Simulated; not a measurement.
# Bi4Pb2Hf2S8, r2SCAN: a self-consistent calculation at fixed positions

Program: an electronic-structure code (development build), plane waves with its own PAW datasets. The cell is a slab in vacuum. It was generated, and needn't be a real material.

## Input

Lengths are in Å, energies in eV and positions fractional. Keys for the starting density, mixing and convergence are left out.

```yaml
crystal:
  lattice:
    - [8.122019, 0.0, 0.0]
    - [3.998931, 7.748447, 0.0]
    - [0.0, 0.0, 13.420084]
  atoms:
    - { symbol: Bi, position: [0.0402, 0.686078, 0.296967] }
    - { symbol: Bi, position: [0.536717, 0.680975, 0.281223] }
    - { symbol: Bi, position: [0.835548, 0.548878, 0.070354] }
    - { symbol: Bi, position: [0.375912, 0.531029, 0.058275] }
    - { symbol: Pb, position: [0.559162, 0.171662, 0.296282] }
    - { symbol: Pb, position: [0.367449, 0.046913, 0.050836] }
    - { symbol: Hf, position: [0.047448, 0.169221, 0.291474] }
    - { symbol: Hf, position: [0.853144, 0.020429, 0.055591] }
    - { symbol: S, position: [0.887747, 0.447374, 0.408907] }
    - { symbol: S, position: [0.114069, 0.920967, 0.161206] }
    - { symbol: S, position: [0.87658, 0.054822, 0.408819] }
    - { symbol: S, position: [0.748929, 0.30674, 0.172904] }
    - { symbol: S, position: [0.1804, 0.337404, 0.192604] }
    - { symbol: S, position: [0.381053, 0.030972, 0.386862] }
    - { symbol: S, position: [0.724059, 0.876024, 0.155551] }
    - { symbol: S, position: [0.451511, 0.477279, 0.410468] }
kpoints:
  mp_grid: { grid: [3, 3, 1], shift: [0.5, 0.5, 0.0] }
magnetization:
  spin_polarized: false
scf:
  occupations: { method: fermi_dirac }
  lower_state_search: "off"
hamiltonian:
  pseudopotentials: { kind: paw }
  xc: r2scan
basis:
  ecutwfc: 500
```

## Result

- Free energy: -112199.8949 eV per cell, -7012.4934 eV per atom (its zero depends on the PAW datasets)
- Energy extrapolated to zero smearing: -112199.7716 eV per cell
- Valence electrons: 188
- k-points at the start of the run: 5
- Spin: not polarised

Electrons near each atom are the smooth valence density's integral over a sphere (radii in Å: Bi 1.40, Pb 1.40, Hf 1.40, S 1.32). The spheres may overlap, only waves up to 11 Å⁻¹ are summed, and the values aren't ionic charges.

| Atom | Electrons |
|---|---|
| Bi 1 | 12.47 |
| Bi 2 | 12.53 |
| Bi 3 | 12.66 |
| Bi 4 | 12.63 |
| Pb 5 | 11.97 |
| Pb 6 | 11.81 |
| Hf 7 | 23.73 |
| Hf 8 | 23.89 |
| S 9 | 5.07 |
| S 10 | 5.45 |
| S 11 | 5.19 |
| S 12 | 5.32 |
| S 13 | 5.28 |
| S 14 | 5.22 |
| S 15 | 5.40 |
| S 16 | 5.04 |

Long-wave Fourier components of the smooth valence density, as its integral over the cell times exp(-iG·r), in electrons:

| h k l | d, Å | Re | Im |
|---|---|---|---|
| 0 0 1 | 13.420 | 37.3 | -123 |
| 0 1 0 | 7.748 | 20.1 | -16.4 |
| 1 0 0 | 7.218 | 18.7 | 13.2 |
| 1 1 0 | 7.170 | 14.4 | -3.88 |
| 0 1 1 | 6.710 | -2.48 | -5.40 |
| 0 1 -1 | 6.710 | 23.9 | 17.7 |
| 0 0 2 | 6.710 | -11.1 | -8.70 |
| 1 0 1 | 6.356 | 6.69 | -4.63 |
| 1 0 -1 | 6.356 | -2.45 | 27.3 |
| 1 1 1 | 6.324 | -4.78 | 5.41 |
| 1 1 -1 | 6.324 | 14.1 | 19.8 |
| 0 1 2 | 5.072 | 11.0 | 3.33 |
| 0 1 -2 | 5.072 | -6.00 | 10.9 |
| 1 0 2 | 4.914 | 2.59 | 9.67 |

This state isn't known to be the ground state.
